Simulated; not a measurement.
# S2Ce2F2, CAM-B3LYP: a self-consistent calculation at fixed positions

Program: an electronic-structure code (development build), plane waves with its own PAW datasets. The cell is a known structure type with other elements put in, at an estimated volume. It was generated, and needn't be a real material.

## Input

Lengths are in Å, energies in eV and positions fractional. Keys for the starting density, mixing and convergence are left out.

```yaml
crystal:
  lattice:
    - [3.973799, 0.0, 0.0]
    - [0.0, 3.973799, 0.0]
    - [0.0, 0.0, 6.952166]
  atoms:
    - { symbol: S, position: [0.25, 0.25, 0.6485] }
    - { symbol: S, position: [0.75, 0.75, 0.3515] }
    - { symbol: Ce, position: [0.25, 0.25, 0.231], spin: 1.0 }
    - { symbol: Ce, position: [0.75, 0.75, 0.769], spin: 1.0 }
    - { symbol: F, position: [0.75, 0.25, 0.0] }
    - { symbol: F, position: [0.25, 0.75, 0.0] }
kpoints:
  mp_grid: { grid: [3, 3, 2], shift: [0, 0, 0] }
magnetization:
  spin_polarized: true
scf:
  occupations: { method: gaussian, width: 0.0121 }
hamiltonian:
  pseudopotentials: { kind: paw }
  xc: cam_b3lyp
basis:
  ecutwfc: 420
```

## Result

The hybrid ran on the mesh above. Its free energy and density were then corrected to a 5×5×3 mesh, by adding the change that a BLYP run showed between the two meshes.

- Free energy: -16647.6415 eV per cell, -2774.6069 eV per atom (its zero depends on the PAW datasets)
- Valence electrons: 50
- Spin: collinear
- Total spin moment of the cell: about 2.1 μB

Electrons near each atom are the smooth valence density's integral over a sphere (radii in Å: S 1.32, Ce 1.40, F 0.96). The spheres may overlap, only waves up to 11 Å⁻¹ are summed, and the values aren't ionic charges. The spin moments are the program's own, from other spheres that don't overlap.

| Atom | Electrons | Spin moment, μB |
|---|---|---|
| S 1 | 5.51 | -0.01 |
| S 2 | 5.51 | -0.01 |
| Ce 3 | 9.16 | 0.96 |
| Ce 4 | 9.16 | 0.96 |
| F 5 | 6.76 | 0.00 |
| F 6 | 6.76 | 0.00 |

Long-wave Fourier components of the smooth valence density, as its integral over the cell times exp(-iG·r), in electrons:

| h k l | d, Å | Re | Im |
|---|---|---|---|
| 0 0 1 | 6.952 | 9.41 | 0.00 |
| 0 0 2 | 3.476 | -1.26 | 0.00 |
| 0 1 1 | 3.450 | -5.67 | 0.00 |
| 0 1 -1 | 3.450 | 5.67 | 0.00 |
| 1 0 1 | 3.450 | -5.66 | 0.00 |
| 1 0 -1 | 3.450 | 5.67 | 0.00 |
| 1 1 0 | 2.810 | -2.43 | 0.00 |
| 1 -1 0 | 2.810 | 2.40 | 0.00 |
| 0 1 2 | 2.616 | -5.63 | 0.00 |
| 0 1 -2 | 2.616 | 5.63 | 0.00 |
| 1 0 2 | 2.616 | -5.63 | 0.00 |
| 1 0 -2 | 2.616 | 5.63 | 0.00 |
| 1 1 1 | 2.605 | 11.8 | 0.00 |
| 1 1 -1 | 2.605 | 11.8 | 0.00 |

This state isn't known to be the ground state. A hybrid can settle in a wrong state on a partly filled d or f shell, so these values are doubtful.
